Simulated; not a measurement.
# F6Rb2Co, PBE +U: a self-consistent calculation at fixed positions

Program: an electronic-structure code (development build), plane waves with its own PAW datasets. The cell matches entry 1532030 of the Crystallography Open Database, at 1.001 times its volume per atom.

## Input

Lengths are in Å, energies in eV and positions fractional. Keys for the starting density, mixing and convergence are left out.

```yaml
crystal:
  lattice:
    - [0.0, 4.23191947, 4.23191947]
    - [4.23191947, 0.0, 4.23191947]
    - [4.23191947, 4.23191947, 0.0]
  atoms:
    - { symbol: F, position: [0.805, 0.195, 0.195] }
    - { symbol: F, position: [0.195, 0.805, 0.195] }
    - { symbol: F, position: [0.195, 0.805, 0.805] }
    - { symbol: F, position: [0.805, 0.195, 0.805] }
    - { symbol: F, position: [0.195, 0.195, 0.805] }
    - { symbol: F, position: [0.805, 0.805, 0.195] }
    - { symbol: Rb, position: [0.25, 0.25, 0.25] }
    - { symbol: Rb, position: [0.75, 0.75, 0.75] }
    - { symbol: Co, position: [0.0, 0.0, 0.0] }
kpoints:
  mp_grid: { grid: [4, 4, 4], shift: [0.0, 0.0, 0.0] }
magnetization:
  spin_polarized: true
scf:
  occupations: { method: fermi_dirac }
hamiltonian:
  pseudopotentials: { kind: paw }
  xc: pbe
  hubbard:
    projectors: all-electron-ortho-atomic
    sites: [{ species: Co, l: d, u: 2.84, j: 0.81 }]
basis:
  ecutwfc: 420
```

## Result

- Free energy: -16511.8152 eV per cell, -1834.6461 eV per atom (its zero depends on the PAW datasets)
- Energy extrapolated to zero smearing: -16511.8143 eV per cell
- Valence electrons: 77
- k-points at the start of the run: 36 (the crystal's symmetry wasn't imposed)
- Spin: collinear
- Total spin moment of the cell: about 1.0 μB

Electrons near each atom are the smooth valence density's integral over a sphere (radii in Å: F 0.96, Rb 1.40, Co 1.39). The spheres may overlap, only waves up to 11 Å⁻¹ are summed, and the values aren't ionic charges. The spin moments are the program's own, from other spheres that don't overlap.

| Atom | Electrons | Spin moment, μB |
|---|---|---|
| F 1 | 6.82 | 0.02 |
| F 2 | 6.82 | 0.02 |
| F 3 | 6.82 | 0.02 |
| F 4 | 6.82 | 0.02 |
| F 5 | 6.82 | 0.02 |
| F 6 | 6.82 | 0.02 |
| Rb 7 | 7.47 | 0.00 |
| Rb 8 | 7.47 | 0.00 |
| Co 9 | 22.05 | 0.73 |

Eigenvalues of the Hubbard occupation matrices (spin up; spin down):

- Co 9 3d: 0.43 0.43 0.99 0.99 0.99; 0.25 0.41 0.41 0.99 0.99

Long-wave Fourier components of the smooth valence density, as its integral over the cell times exp(-iG·r), in electrons:

| h k l | d, Å | Re | Im |
|---|---|---|---|
| 0 0 1 | 4.887 | 27.7 | 0.00 |
| 0 1 0 | 4.887 | 27.7 | 0.00 |
| 1 0 0 | 4.887 | 27.7 | 0.00 |
| 1 1 1 | 4.887 | 27.7 | 0.00 |
| 0 1 1 | 4.232 | 17.7 | 0.00 |
| 1 0 1 | 4.232 | 17.7 | 0.00 |
| 1 1 0 | 4.232 | 17.7 | 0.00 |
| 0 1 -1 | 2.992 | 14.6 | 0.00 |
| 1 0 -1 | 2.992 | 14.6 | 0.00 |
| 1 1 2 | 2.992 | 14.6 | 0.00 |
| 1 2 1 | 2.992 | 14.6 | 0.00 |
| 1 -1 0 | 2.992 | 14.6 | 0.00 |
| 2 1 1 | 2.992 | 14.6 | 0.00 |
| 1 1 -1 | 2.552 | 9.38 | 0.00 |

This state isn't known to be the ground state.
